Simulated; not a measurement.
# KF3Cu, a composed functional: a self-consistent calculation at fixed positions

Program: an electronic-structure code (development build), plane waves with its own PAW datasets. The cell is a known structure type with other elements put in, at an estimated volume. It was generated, and needn't be a real material.

## Input

Lengths are in Å, energies in eV and positions fractional. Keys for the starting density, mixing and convergence are left out.

```yaml
crystal:
  lattice:
    - [4.172928, 0.0, 0.0]
    - [0.0, 4.172928, 0.0]
    - [0.0, 0.0, 4.172928]
  atoms:
    - { symbol: K, position: [0.0, 0.0, 0.0], spin: 0.0 }
    - { symbol: F, position: [0.0, 0.5, 0.5], spin: 0.0 }
    - { symbol: F, position: [0.5, 0.0, 0.5], spin: 0.0 }
    - { symbol: F, position: [0.5, 0.5, 0.0], spin: 0.0 }
    - { symbol: Cu, position: [0.5, 0.5, 0.5], spin: 1.0 }
kpoints:
  mp_grid: { grid: [4, 4, 4], shift: [0, 0, 0] }
magnetization:
  spin_polarized: true
scf:
  occupations: { method: fermi_dirac }
hamiltonian:
  pseudopotentials: { kind: paw }
  xc: { exchange: pbesol, correlation: pbesol, exx: { coeff: 0.422 } }
basis:
  ecutwfc: 420
```

## Result

- Free energy: -10549.2972 eV per cell, -2109.8594 eV per atom (its zero depends on the PAW datasets)
- Energy extrapolated to zero smearing: -10549.2972 eV per cell
- Valence electrons: 49
- k-points at the start of the run: 10
- Spin: collinear
- Total spin moment of the cell: about 1.0 μB

Electrons near each atom are the smooth valence density's integral over a sphere (radii in Å: K 1.40, F 0.96, Cu 1.40). The spheres may overlap, only waves up to 11 Å⁻¹ are summed, and the values aren't ionic charges. The spin moments are the program's own, from other spheres that don't overlap.

| Atom | Electrons | Spin moment, μB |
|---|---|---|
| K 1 | 7.73 | 0.00 |
| F 2 | 6.76 | 0.01 |
| F 3 | 6.76 | 0.05 |
| F 4 | 6.76 | 0.01 |
| Cu 5 | 18.21 | 0.92 |

Long-wave Fourier components of the smooth valence density, as the integral over the cell of the density times exp(-iG·r), in electrons:

| h k l | d, Å | Re | Im |
|---|---|---|---|
| 0 0 1 | 4.173 | -15.9 | 0.00 |
| 0 1 0 | 4.173 | -16.0 | 0.00 |
| 1 0 0 | 4.173 | -15.9 | 0.00 |
| 0 1 1 | 2.951 | 13.7 | 0.00 |
| 0 1 -1 | 2.951 | 13.7 | 0.00 |
| 1 0 1 | 2.951 | 13.6 | 0.00 |
| 1 0 -1 | 2.951 | 13.6 | 0.00 |
| 1 1 0 | 2.951 | 13.7 | 0.00 |
| 1 -1 0 | 2.951 | 13.7 | 0.00 |
| 1 1 1 | 2.409 | 5.48 | 0.00 |
| 1 1 -1 | 2.409 | 5.48 | 0.00 |
| 1 -1 1 | 2.409 | 5.48 | 0.00 |
| 1 -1 -1 | 2.409 | 5.48 | 0.00 |
| 0 0 2 | 2.087 | 27.5 | 0.00 |

A later search on this cell and these settings reached a state 16 meV per atom lower, so the state above isn't the ground state.
